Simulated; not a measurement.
# TlBiS2, CAM-B3LYP: a self-consistent calculation at fixed positions

Program: an electronic-structure code (development build), plane waves with its own PAW datasets. The cell is strained, with displaced atoms. It was generated, and needn't be a real material.

## Input

Lengths are in Å, energies in eV and positions fractional. Keys for the starting density, mixing and convergence are left out.

```yaml
crystal:
  lattice:
    - [2.059981, 3.49358, -0.004624]
    - [-1.994371, 3.4557, -0.041016]
    - [0.042778, -2.363236, 7.013173]
  atoms:
    - { symbol: Tl, position: [0.503264, 0.493748, 0.507867] }
    - { symbol: Bi, position: [0.017002, 0.963545, 0.018641] }
    - { symbol: S, position: [0.264853, 0.236805, 0.791275] }
    - { symbol: S, position: [0.733739, 0.758336, 0.206921] }
kpoints:
  mp_grid: { grid: [3, 4, 2], shift: [0, 0, 0] }
magnetization:
  spin_polarized: false
scf:
  occupations: { method: fermi_dirac }
hamiltonian:
  pseudopotentials: { kind: paw }
  xc: cam_b3lyp
basis:
  ecutwfc: 420
```

## Result

The hybrid ran on the mesh above. Its free energy and density were then corrected to a 5×5×3 mesh, by adding the change that a BLYP run showed between the two meshes.

- Free energy: -25723.4859 eV per cell, -6430.8715 eV per atom (its zero depends on the PAW datasets)
- Valence electrons: 40
- k-points at the start of the run: 14
- Spin: not polarised

Electrons near each atom are the smooth valence density's integral over a sphere (radii in Å: Tl 1.40, Bi 1.40, S 1.32). The spheres may overlap, only waves up to 11 Å⁻¹ are summed, and the values aren't ionic charges.

| Atom | Electrons |
|---|---|
| Tl 1 | 11.21 |
| Bi 2 | 12.70 |
| S 3 | 5.36 |
| S 4 | 5.46 |

Long-wave Fourier components of the smooth valence density, as its integral over the cell times exp(-iG·r), in electrons:

| h k l | d, Å | Re | Im |
|---|---|---|---|
| 0 0 1 | 6.997 | 4.28 | -0.89 |
| 0 0 2 | 3.498 | 11.0 | -2.91 |
| 1 0 0 | 3.487 | 0.29 | -0.78 |
| 1 1 -1 | 3.435 | -0.79 | 1.50 |
| 0 1 0 | 3.414 | 1.20 | 1.67 |
| 1 0 -1 | 3.337 | 10.1 | 0.32 |
| 0 1 -1 | 3.319 | 9.82 | 3.52 |
| 1 1 0 | 3.285 | 9.86 | 1.07 |
| 1 0 1 | 2.942 | 19.2 | -2.10 |
| 1 1 -2 | 2.915 | 18.3 | 3.40 |
| 0 1 1 | 2.866 | 19.0 | 0.84 |
| 0 1 -2 | 2.706 | -2.32 | 2.29 |
| 1 0 -2 | 2.690 | -1.05 | 0.42 |
| 1 1 1 | 2.659 | -0.42 | 0.18 |

This state isn't known to be the ground state.
